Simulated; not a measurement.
# LiCl2, PBEsol: a self-consistent calculation at fixed positions

Program: an electronic-structure code (development build), plane waves with its own PAW datasets. The cell is a known structure type with other elements put in, at an estimated volume. It was generated, and needn't be a real material.

## Input

Lengths are in Å, energies in eV and positions fractional. Keys for the starting density, mixing and convergence are left out.

```yaml
crystal:
  lattice:
    - [1.113713, -3.424612, 0.0]
    - [0.0, 1.893398, -3.06323]
    - [5.822103, 0.0, 0.0]
  atoms:
    - { symbol: Li, position: [0.0, 0.0, 0.0] }
    - { symbol: Cl, position: [0.5, 0.75, 0.75] }
    - { symbol: Cl, position: [0.5, 0.25, 0.25] }
kpoints:
  mp_grid: { grid: [6, 6, 4], shift: [0.0, 0.0, 0.5] }
magnetization:
  spin_polarized: false
scf:
  occupations: { method: cold, width: 0.0609 }
  lower_state_search: "off"
hamiltonian:
  pseudopotentials: { kind: paw }
  xc: pbesol
basis:
  ecutwfc: 420
```

## Result

- Free energy: -2327.1815 eV per cell, -775.7272 eV per atom (its zero depends on the PAW datasets)
- Energy extrapolated to zero smearing: -2327.1818 eV per cell
- Valence electrons: 17
- k-points at the start of the run: 42
- Spin: not polarised

Electrons near each atom are the smooth valence density's integral over a sphere (radii in Å: Li 1.40, Cl 1.28). The spheres may overlap, only waves up to 11 Å⁻¹ are summed, and the values aren't ionic charges.

| Atom | Electrons |
|---|---|
| Li 1 | 2.85 |
| Cl 2 | 6.03 |
| Cl 3 | 6.03 |

Long-wave Fourier components of the smooth valence density, as its integral over the cell times exp(-iG·r), in electrons:

| h k l | d, Å | Re | Im |
|---|---|---|---|
| 0 0 1 | 5.438 | 2.39 | 0.00 |
| 0 1 0 | 3.063 | 1.82 | 0.00 |
| 1 -1 0 | 3.063 | 1.82 | 0.00 |
| 1 0 1 | 3.063 | 1.82 | 0.00 |
| 0 1 1 | 2.913 | -4.78 | 0.00 |
| 1 -1 1 | 2.913 | -4.78 | 0.00 |
| 1 0 0 | 2.913 | -4.78 | 0.00 |
| 0 0 2 | 2.719 | -4.20 | 0.00 |
| 0 1 -1 | 2.477 | 6.58 | 0.00 |
| 1 0 2 | 2.477 | 6.58 | 0.00 |
| 1 -1 -1 | 2.477 | 6.58 | 0.00 |
| 0 1 2 | 2.255 | 1.51 | 0.00 |
| 1 -1 2 | 2.255 | 1.51 | 0.00 |
| 1 0 -1 | 2.255 | 1.51 | 0.00 |

This state isn't known to be the ground state.
